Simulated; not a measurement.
# Ca2, PBE: a self-consistent calculation at fixed positions

Program: an electronic-structure code (development build), plane waves with its own PAW datasets. The system is an isolated atom, molecule or cluster in a periodic box.

## Input

Lengths are in Å, energies in eV and positions fractional. Keys for the starting density, mixing and convergence are left out.

```yaml
crystal:
  lattice:
    - [10.568124, 0.0, 0.0]
    - [0.0, 11.476316, 0.0]
    - [0.0, 0.0, 9.615172]
  atoms:
    - { symbol: Ca, position: [0.963445, 0.911501, 0.220543] }
    - { symbol: Ca, position: [0.101332, 0.64942, 0.427549] }
kpoints:
  mp_grid: { grid: [1, 1, 1], shift: [0.0, 0.0, 0.0] }
magnetization:
  spin_polarized: false
scf:
  occupations: { method: fermi_dirac }
  lower_state_search: "off"
hamiltonian:
  pseudopotentials: { kind: paw }
  xc: pbe
basis:
  ecutwfc: 420
```

## Result

- Free energy: -3630.1289 eV per cell, -1815.0644 eV per atom (its zero depends on the PAW datasets)
- Energy extrapolated to zero smearing: -3630.1074 eV per cell
- Valence electrons: 20
- k-points at the start of the run: 1
- Spin: not polarised

Electrons near each atom are the smooth valence density's integral over a sphere (radii in Å: Ca 1.40). The spheres may overlap, only waves up to 11 Å⁻¹ are summed, and the values aren't ionic charges.

| Atom | Electrons |
|---|---|
| Ca 1 | 8.23 |
| Ca 2 | 8.23 |

Long-wave Fourier components of the smooth valence density, as its integral over the cell times exp(-iG·r), in electrons:

| h k l | d, Å | Re | Im |
|---|---|---|---|
| 0 1 0 | 11.476 | 2.42 | 12.5 |
| 1 0 0 | 10.568 | 16.5 | -3.40 |
| 0 0 1 | 9.615 | -6.51 | -13.0 |
| 1 1 0 | 7.774 | 6.23 | 15.0 |
| 1 -1 0 | 7.774 | -0.07 | -5.39 |
| 0 1 1 | 7.370 | 13.5 | -10.4 |
| 0 1 -1 | 7.370 | -1.63 | -0.46 |
| 1 0 1 | 7.112 | -4.97 | -6.29 |
| 1 0 -1 | 7.112 | -4.32 | 16.1 |
| 1 1 1 | 6.045 | 10.3 | -11.9 |
| 1 1 -1 | 6.045 | -8.25 | -0.58 |
| 1 -1 1 | 6.045 | 4.67 | -2.42 |
| 1 -1 -1 | 6.045 | 12.0 | 5.86 |
| 0 2 0 | 5.738 | 1.09 | -0.44 |

This state isn't known to be the ground state.
